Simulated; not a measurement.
# Sr3Cl9Mn2, PBE: a self-consistent calculation at fixed positions

Program: an electronic-structure code (development build), plane waves with its own PAW datasets. The cell is a crystal's, with a point defect. It was generated, and needn't be a real material.

## Input

Lengths are in Å, energies in eV and positions fractional. Keys for the starting density, mixing and convergence are left out.

```yaml
crystal:
  lattice:
    - [3.48203, 6.01096, -0.005455]
    - [-3.465088, 6.001179, -0.0031]
    - [-0.00859, -4.010216, 8.671419]
  atoms:
    - { symbol: Sr, position: [0.187069, 0.252398, 0.661325] }
    - { symbol: Sr, position: [0.754447, 0.794506, 0.348262] }
    - { symbol: Cl, position: [0.696072, 0.216077, 0.665237] }
    - { symbol: Cl, position: [0.719224, 0.745431, 0.684464] }
    - { symbol: Cl, position: [0.225588, 0.711745, 0.656234] }
    - { symbol: Cl, position: [0.283797, 0.745651, 0.325486] }
    - { symbol: Cl, position: [0.778004, 0.269402, 0.349131] }
    - { symbol: Cl, position: [0.308344, 0.262354, 0.352541] }
    - { symbol: Sr, position: [0.973583, 0.022994, 0.99651] }
    - { symbol: Mn, position: [0.620622, 0.604534, 0.83691] }
    - { symbol: Mn, position: [0.471925, 0.485623, 0.486926] }
    - { symbol: Cl, position: [0.501691, 0.519492, 0.001087] }
    - { symbol: Cl, position: [0.998721, 0.483308, 0.002885] }
    - { symbol: Cl, position: [0.487204, 0.009455, 0.988323] }
kpoints:
  mp_grid: { grid: [3, 3, 2], shift: [0.5, 0.0, 0.5] }
magnetization:
  spin_polarized: false
scf:
  occupations: { method: gaussian, width: 0.0225 }
  lower_state_search: "off"
hamiltonian:
  pseudopotentials: { kind: paw }
  xc: pbe
basis:
  ecutwfc: 420
```

## Result

- Free energy: -28164.6738 eV per cell, -2011.7624 eV per atom (its zero depends on the PAW datasets)
- Energy extrapolated to zero smearing: -28164.6706 eV per cell
- Valence electrons: 123
- k-points at the start of the run: 9
- Spin: not polarised

Electrons near each atom are the smooth valence density's integral over a sphere (radii in Å: Sr 1.40, Cl 1.28, Mn 1.40). The spheres may overlap, only waves up to 11 Å⁻¹ are summed, and the values aren't ionic charges.

| Atom | Electrons |
|---|---|
| Sr 1 | 7.84 |
| Sr 2 | 7.84 |
| Cl 3 | 6.25 |
| Cl 4 | 6.23 |
| Cl 5 | 6.26 |
| Cl 6 | 6.22 |
| Cl 7 | 6.21 |
| Cl 8 | 6.33 |
| Sr 9 | 7.83 |
| Mn 10 | 14.39 |
| Mn 11 | 14.66 |
| Cl 12 | 6.22 |
| Cl 13 | 6.20 |
| Cl 14 | 6.19 |

Long-wave Fourier components of the smooth valence density, as its integral over the cell times exp(-iG·r), in electrons:

| h k l | d, Å | Re | Im |
|---|---|---|---|
| 0 0 1 | 8.669 | -8.35 | 12.4 |
| 1 0 0 | 5.864 | -22.9 | 8.33 |
| 1 1 -1 | 5.854 | -20.6 | -12.4 |
| 0 1 0 | 5.852 | -22.1 | 5.28 |
| 1 0 -1 | 5.466 | 16.1 | 13.1 |
| 0 1 -1 | 5.453 | 13.2 | 13.5 |
| 1 1 0 | 5.449 | 13.1 | -7.76 |
| 1 1 -2 | 4.415 | 3.15 | 4.44 |
| 1 0 1 | 4.415 | 2.97 | 2.41 |
| 0 1 1 | 4.412 | 3.91 | -2.38 |
| 0 0 2 | 4.334 | 9.42 | 15.2 |
| 1 0 -2 | 3.938 | 5.13 | 6.52 |
| 0 1 -2 | 3.932 | 1.65 | 0.68 |
| 1 1 1 | 3.929 | 2.55 | -13.3 |

This state isn't known to be the ground state.
